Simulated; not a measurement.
# Ni2Ti2Se6, r2SCAN: a self-consistent calculation at fixed positions

Program: an electronic-structure code (development build), plane waves with its own PAW datasets. The cell is a known structure type with other elements put in, then strained and with its atoms displaced. It was generated, and needn't be a real material.

## Input

Lengths are in Å, energies in eV and positions fractional. Keys for the starting density, mixing and convergence are left out.

```yaml
crystal:
  lattice:
    - [2.838667, -5.47161, -0.002259]
    - [2.834056, -2.009913, -5.090323]
    - [6.730966, -0.002499, 0.004374]
  atoms:
    - { symbol: Ni, position: [0.618048, 0.661541, 0.033206] }
    - { symbol: Ni, position: [0.350091, 0.343118, 0.922906] }
    - { symbol: Ti, position: [0.836061, 0.874814, 0.462069] }
    - { symbol: Ti, position: [0.152911, 0.134517, 0.549886] }
    - { symbol: Se, position: [0.049603, 0.769249, 0.731663] }
    - { symbol: Se, position: [0.455257, 0.086915, 0.739734] }
    - { symbol: Se, position: [0.7007, 0.460634, 0.770346] }
    - { symbol: Se, position: [0.926922, 0.294886, 0.203854] }
    - { symbol: Se, position: [0.549081, 0.91319, 0.266381] }
    - { symbol: Se, position: [0.238607, 0.585652, 0.241408] }
kpoints:
  mp_grid: { grid: [4, 4, 3], shift: [0.0, 0.0, 0.0] }
magnetization:
  spin_polarized: false
scf:
  occupations: { method: gaussian, width: 0.058 }
  lower_state_search: "off"
hamiltonian:
  pseudopotentials: { kind: paw }
  xc: r2scan
basis:
  ecutwfc: 500
```

## Result

- Free energy: -49574.5638 eV per cell, -4957.4564 eV per atom (its zero depends on the PAW datasets)
- Energy extrapolated to zero smearing: -49574.5574 eV per cell
- Valence electrons: 156
- k-points at the start of the run: 26
- Spin: not polarised

Electrons near each atom are the smooth valence density's integral over a sphere (radii in Å: Ni 1.38, Ti 1.40, Se 1.40). The spheres may overlap, only waves up to 11 Å⁻¹ are summed, and the values aren't ionic charges.

| Atom | Electrons |
|---|---|
| Ni 1 | 17.89 |
| Ni 2 | 17.93 |
| Ti 3 | 11.12 |
| Ti 4 | 10.98 |
| Se 5 | 15.33 |
| Se 6 | 15.44 |
| Se 7 | 15.20 |
| Se 8 | 15.14 |
| Se 9 | 15.12 |
| Se 10 | 15.17 |

Long-wave Fourier components of the smooth valence density, as its integral over the cell times exp(-iG·r), in electrons:

| h k l | d, Å | Re | Im |
|---|---|---|---|
| 0 0 1 | 5.703 | 13.8 | 5.38 |
| 1 1 1 | 5.102 | -13.4 | -5.99 |
| 0 1 0 | 5.091 | -7.83 | 4.01 |
| 1 0 0 | 5.087 | -14.9 | -0.18 |
| 1 0 1 | 4.531 | -21.6 | -3.82 |
| 1 1 0 | 4.525 | -17.5 | -0.75 |
| 0 1 1 | 4.525 | -22.3 | -2.02 |
| 1 1 2 | 3.343 | -27.6 | -11.5 |
| 0 1 -1 | 3.337 | -39.1 | -4.88 |
| 1 0 -1 | 3.332 | -26.2 | 6.11 |
| 2 1 1 | 3.082 | 11.0 | 4.31 |
| 1 2 1 | 3.082 | 4.86 | 8.30 |
| 1 -1 0 | 3.077 | 11.5 | -0.52 |
| 1 0 2 | 2.884 | 1.18 | -9.83 |

This state isn't known to be the ground state.
